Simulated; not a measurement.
# KF3V, RPBE with spin-orbit coupling: a self-consistent calculation at fixed positions

Program: an electronic-structure code (development build), plane waves with its own PAW datasets. The cell is a known structure type with other elements put in, then strained and with its atoms displaced. It was generated, and needn't be a real material.

## Input

Lengths are in Å, energies in eV and positions fractional. Keys for the starting density, mixing and convergence are left out.

```yaml
crystal:
  lattice:
    - [4.116046, -0.004477, 0.018351]
    - [-0.004477, 4.107216, -0.014534]
    - [0.018351, -0.014534, 4.104034]
  atoms:
    - { symbol: K, position: [0.932528, 0.988979, 0.013399] }
    - { symbol: F, position: [0.533321, 0.481113, 0.940648] }
    - { symbol: F, position: [0.973481, 0.478691, 0.510419] }
    - { symbol: F, position: [0.533871, 0.928844, 0.499689] }
    - { symbol: V, position: [0.436306, 0.470941, 0.508251], spin: 2, spin_axis: [0.00447, -0.00354, 0.99998] }
kpoints:
  mp_grid: { grid: [5, 5, 5], shift: [0.0, 0.0, 0.5] }
magnetization:
  noncollinear: true
  spin_orbit: true
scf:
  occupations: { method: cold, width: 0.1519 }
hamiltonian:
  pseudopotentials: { kind: paw_fr }
  xc: rpbe
basis:
  ecutwfc: 420
```

## Result

- Free energy: -6894.0070 eV per cell, -1378.8014 eV per atom (its zero depends on the PAW datasets)
- Energy extrapolated to zero smearing: -6894.0070 eV per cell
- Valence electrons: 43
- k-points at the start of the run: 125
- Spin: spinor wavefunctions
- Total spin moment of the cell: about (0.0, 0.0, 3.0) μB

Electrons near each atom are the smooth valence density's integral over a sphere (radii in Å: K 1.40, F 0.96, V 1.40). The spheres may overlap, only waves up to 11 Å⁻¹ are summed, and the values aren't ionic charges. The spin moments are the program's own, under a smooth weight round each atom that overlaps its neighbours', so an atom can show some of a neighbour's spin and they needn't add up to the total.

| Atom | Electrons | Spin moment (x, y, z), μB |
|---|---|---|
| K 1 | 7.87 | 0.00, 0.00, 0.01 |
| F 2 | 6.79 | 0.00, 0.00, 0.28 |
| F 3 | 6.77 | 0.00, 0.00, 0.26 |
| F 4 | 6.77 | 0.00, 0.00, 0.23 |
| V 5 | 12.83 | 0.01, -0.01, 2.38 |

Long-wave Fourier components of the smooth valence density, as its integral over the cell times exp(-iG·r), in electrons:

| h k l | d, Å | Re | Im |
|---|---|---|---|
| 1 0 0 | 4.116 | -9.44 | 2.40 |
| 0 1 0 | 4.107 | -10.2 | -0.24 |
| 0 0 1 | 4.104 | -10.3 | 2.66 |
| 1 0 1 | 2.919 | 6.98 | 1.92 |
| 0 1 -1 | 2.913 | 8.07 | 2.79 |
| 1 -1 0 | 2.910 | 8.08 | 4.93 |
| 1 1 0 | 2.904 | 6.15 | 3.53 |
| 1 0 -1 | 2.893 | 7.13 | 6.58 |
| 0 1 1 | 2.893 | 8.79 | -3.57 |
| 1 -1 1 | 2.387 | 10.0 | -3.00 |
| 1 1 1 | 2.372 | 11.2 | 1.49 |
| 1 1 -1 | 2.369 | 10.9 | -1.42 |
| 1 -1 -1 | 2.361 | 8.80 | -5.73 |
| 2 0 0 | 2.058 | 17.8 | 4.65 |

This state isn't known to be the ground state.
